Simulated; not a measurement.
# CaF6Ti, r2SCAN +U: a self-consistent calculation at fixed positions

Program: an electronic-structure code (development build), plane waves with its own PAW datasets. The cell is strained, with displaced atoms. It was generated, and needn't be a real material.

## Input

Lengths are in Å, energies in eV and positions fractional. Keys for the starting density, mixing and convergence are left out.

```yaml
crystal:
  lattice:
    - [2.94777, 1.700306, 4.813635]
    - [-2.950974, 1.703304, 4.814536]
    - [-2.946775, -5.109097, 0.002279]
  atoms:
    - { symbol: Ca, position: [0.00778, 0.493348, 0.505488] }
    - { symbol: F, position: [0.465995, 0.723214, 0.231124] }
    - { symbol: F, position: [0.950017, 0.231558, 0.715054] }
    - { symbol: F, position: [0.958527, 0.231245, 0.235358] }
    - { symbol: F, position: [0.534202, 0.279314, 0.766112] }
    - { symbol: F, position: [0.041628, 0.767344, 0.767829] }
    - { symbol: F, position: [0.035766, 0.77061, 0.274987] }
    - { symbol: Ti, position: [0.010209, 0.995935, 0.006127] }
kpoints:
  mp_grid: { grid: [4, 4, 4], shift: [0.0, 0.0, 0.0] }
magnetization:
  spin_polarized: true
scf:
  occupations: { method: cold, width: 0.0243 }
hamiltonian:
  pseudopotentials: { kind: paw }
  xc: r2scan
  hubbard:
    projectors: all-electron-ortho-atomic
    sites: [{ species: Ti, l: d, u_eff: 4.9 }]
basis:
  ecutwfc: 500
```

## Result

- Free energy: -9193.6036 eV per cell, -1149.2004 eV per atom (its zero depends on the PAW datasets)
- Energy extrapolated to zero smearing: -9193.6036 eV per cell
- Valence electrons: 64
- k-points at the start of the run: 36
- Spin: collinear, with every site's spin moment under 0.01 μB

Electrons near each atom are the smooth valence density's integral over a sphere (radii in Å: Ca 1.40, F 0.96, Ti 1.40). The spheres may overlap, only waves up to 11 Å⁻¹ are summed, and the values aren't ionic charges.

| Atom | Electrons |
|---|---|
| Ca 1 | 8.55 |
| F 2 | 6.75 |
| F 3 | 6.75 |
| F 4 | 6.75 |
| F 5 | 6.74 |
| F 6 | 6.75 |
| F 7 | 6.74 |
| Ti 8 | 11.25 |

Eigenvalues of the Hubbard occupation matrices (spin up; spin down):

- Ti 8 3d: 0.11 0.12 0.12 0.25 0.25; 0.11 0.12 0.12 0.25 0.25

Long-wave Fourier components of the smooth valence density, as its integral over the cell times exp(-iG·r), in electrons:

| h k l | d, Å | Re | Im |
|---|---|---|---|
| 0 0 1 | 4.819 | 1.83 | -0.13 |
| 0 1 0 | 4.818 | 2.31 | -0.09 |
| 1 1 0 | 4.815 | 16.3 | -0.10 |
| 1 0 -1 | 4.814 | 1.87 | -0.11 |
| 1 0 0 | 4.172 | 27.3 | -0.33 |
| 0 1 1 | 4.171 | 27.1 | 0.32 |
| 1 1 -1 | 4.170 | 27.2 | 0.07 |
| 0 1 -1 | 2.952 | 1.37 | 1.64 |
| 1 1 1 | 2.950 | 2.18 | -0.07 |
| 1 -1 -1 | 2.949 | 1.35 | -0.50 |
| 1 2 0 | 2.949 | 2.43 | -0.43 |
| 1 0 -2 | 2.949 | 1.42 | -0.01 |
| 2 1 -1 | 2.947 | 2.44 | -0.76 |
| 1 0 1 | 2.517 | -2.82 | -0.61 |

This state isn't known to be the ground state.
